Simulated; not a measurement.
# Zn5Sr, a composed functional: a self-consistent calculation at fixed positions

Program: an electronic-structure code (development build), plane waves with its own PAW datasets. The cell is a known structure type with other elements put in, at an estimated volume. It was generated, and needn't be a real material.

## Input

Lengths are in Å, energies in eV and positions fractional. Keys for the starting density, mixing and convergence are left out.

```yaml
crystal:
  lattice:
    - [5.466635, 0.0, 0.0]
    - [-2.733317, 4.734247, 0.0]
    - [0.0, 0.0, 4.355348]
  atoms:
    - { symbol: Zn, position: [0.5, 0.0, 0.5] }
    - { symbol: Zn, position: [0.5, 0.5, 0.5] }
    - { symbol: Zn, position: [0.0, 0.5, 0.5] }
    - { symbol: Sr, position: [0.0, 0.0, 0.0] }
    - { symbol: Zn, position: [0.3333, 0.6667, 0.0] }
    - { symbol: Zn, position: [0.6666, 0.3333, 0.0] }
kpoints:
  mp_grid: { grid: [4, 4, 4], shift: [0.0, 0.0, 0.0] }
magnetization:
  spin_polarized: false
scf:
  occupations: { method: fermi_dirac }
  lower_state_search: "off"
hamiltonian:
  pseudopotentials: { kind: paw }
  xc: { exchange: r2scan, correlation: pbe }
basis:
  ecutwfc: 500
```

## Result

- Free energy: -20181.1431 eV per cell, -3363.5239 eV per atom (its zero depends on the PAW datasets)
- Energy extrapolated to zero smearing: -20181.0989 eV per cell
- Valence electrons: 70
- k-points at the start of the run: 21
- Spin: not polarised

Electrons near each atom are the smooth valence density's integral over a sphere (radii in Å: Zn 1.40, Sr 1.40). The spheres may overlap, only waves up to 11 Å⁻¹ are summed, and the values aren't ionic charges.

| Atom | Electrons |
|---|---|
| Zn 1 | 11.30 |
| Zn 2 | 11.30 |
| Zn 3 | 11.30 |
| Sr 4 | 8.07 |
| Zn 5 | 11.38 |
| Zn 6 | 11.38 |

Long-wave Fourier components of the smooth valence density, as its integral over the cell times exp(-iG·r), in electrons:

| h k l | d, Å | Re | Im |
|---|---|---|---|
| 0 1 0 | 4.734 | -13.5 | 0.00 |
| 1 -1 0 | 4.734 | -13.5 | 0.00 |
| 1 0 0 | 4.734 | -13.5 | 0.00 |
| 0 0 1 | 4.355 | -3.45 | 0.00 |
| 0 1 1 | 3.205 | 4.94 | 0.00 |
| 0 1 -1 | 3.205 | 4.94 | 0.00 |
| 1 -1 1 | 3.205 | 4.94 | 0.00 |
| 1 -1 -1 | 3.205 | 4.94 | 0.00 |
| 1 0 1 | 3.205 | 4.94 | 0.00 |
| 1 0 -1 | 3.205 | 4.94 | 0.00 |
| 1 -2 0 | 2.733 | 12.0 | 0.01 |
| 1 1 0 | 2.733 | 12.0 | 0.01 |
| 2 -1 0 | 2.733 | 12.0 | 0.01 |
| 0 2 0 | 2.367 | 17.8 | 0.00 |

This state isn't known to be the ground state.
